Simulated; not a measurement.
# NEr3In, a composed functional: a self-consistent calculation at fixed positions

Program: an electronic-structure code (development build), plane waves with its own PAW datasets. The cell is strained, with displaced atoms. It was generated, and needn't be a real material.

## Input

Lengths are in Å, energies in eV and positions fractional. Keys for the starting density, mixing and convergence are left out.

```yaml
crystal:
  lattice:
    - [4.783398, -0.000518, 0.002601]
    - [-0.000518, 4.781845, 0.003448]
    - [0.002601, 0.003448, 4.786298]
  atoms:
    - { symbol: "N", position: [0.500279, 0.503463, 0.4989] }
    - { symbol: Er, position: [0.504648, 0.505838, 0.987501] }
    - { symbol: Er, position: [0.005659, 0.507879, 0.492114] }
    - { symbol: Er, position: [0.498669, 0.990326, 0.496552] }
    - { symbol: In, position: [0.990591, 0.996966, 0.996483] }
kpoints:
  mp_grid: { grid: [4, 4, 4], shift: [0.0, 0.0, 0.5] }
magnetization:
  spin_polarized: false
scf:
  occupations: { method: gaussian, width: 0.0216 }
  lower_state_search: "off"
hamiltonian:
  pseudopotentials: { kind: paw }
  xc: { exchange: { slater: 0.62, pbe: 0.38 }, correlation: lyp }
basis:
  ecutwfc: 420
```

## Result

- Free energy: -41515.3953 eV per cell, -8303.0791 eV per atom (its zero depends on the PAW datasets)
- Energy extrapolated to zero smearing: -41515.3818 eV per cell
- Valence electrons: 84
- k-points at the start of the run: 32
- Spin: not polarised

Electrons near each atom are the smooth valence density's integral over a sphere (radii in Å: N 1.02, Er 1.40, In 1.40). The spheres may overlap, only waves up to 11 Å⁻¹ are summed, and the values aren't ionic charges.

| Atom | Electrons |
|---|---|
| N 1 | 4.83 |
| Er 2 | 20.12 |
| Er 3 | 20.11 |
| Er 4 | 20.12 |
| In 5 | 11.58 |

Long-wave Fourier components of the smooth valence density, as its integral over the cell times exp(-iG·r), in electrons:

| h k l | d, Å | Re | Im |
|---|---|---|---|
| 0 0 1 | 4.786 | -12.3 | 0.34 |
| 1 0 0 | 4.783 | -12.3 | 0.35 |
| 0 1 0 | 4.782 | -12.3 | 2.98 |
| 0 1 1 | 3.385 | -3.37 | -1.66 |
| 1 0 1 | 3.385 | -3.45 | 0.18 |
| 1 -1 0 | 3.382 | -3.41 | 1.14 |
| 1 0 -1 | 3.382 | -3.29 | 3.09 |
| 1 1 0 | 3.381 | -3.40 | -0.22 |
| 0 1 -1 | 3.380 | -3.40 | -0.49 |
| 1 1 1 | 2.764 | 44.9 | 1.69 |
| 1 -1 -1 | 2.763 | 44.9 | -2.41 |
| 1 -1 1 | 2.762 | 44.9 | 1.97 |
| 1 1 -1 | 2.759 | 44.6 | -2.68 |
| 0 0 2 | 2.393 | 45.3 | 3.96 |

This state isn't known to be the ground state.
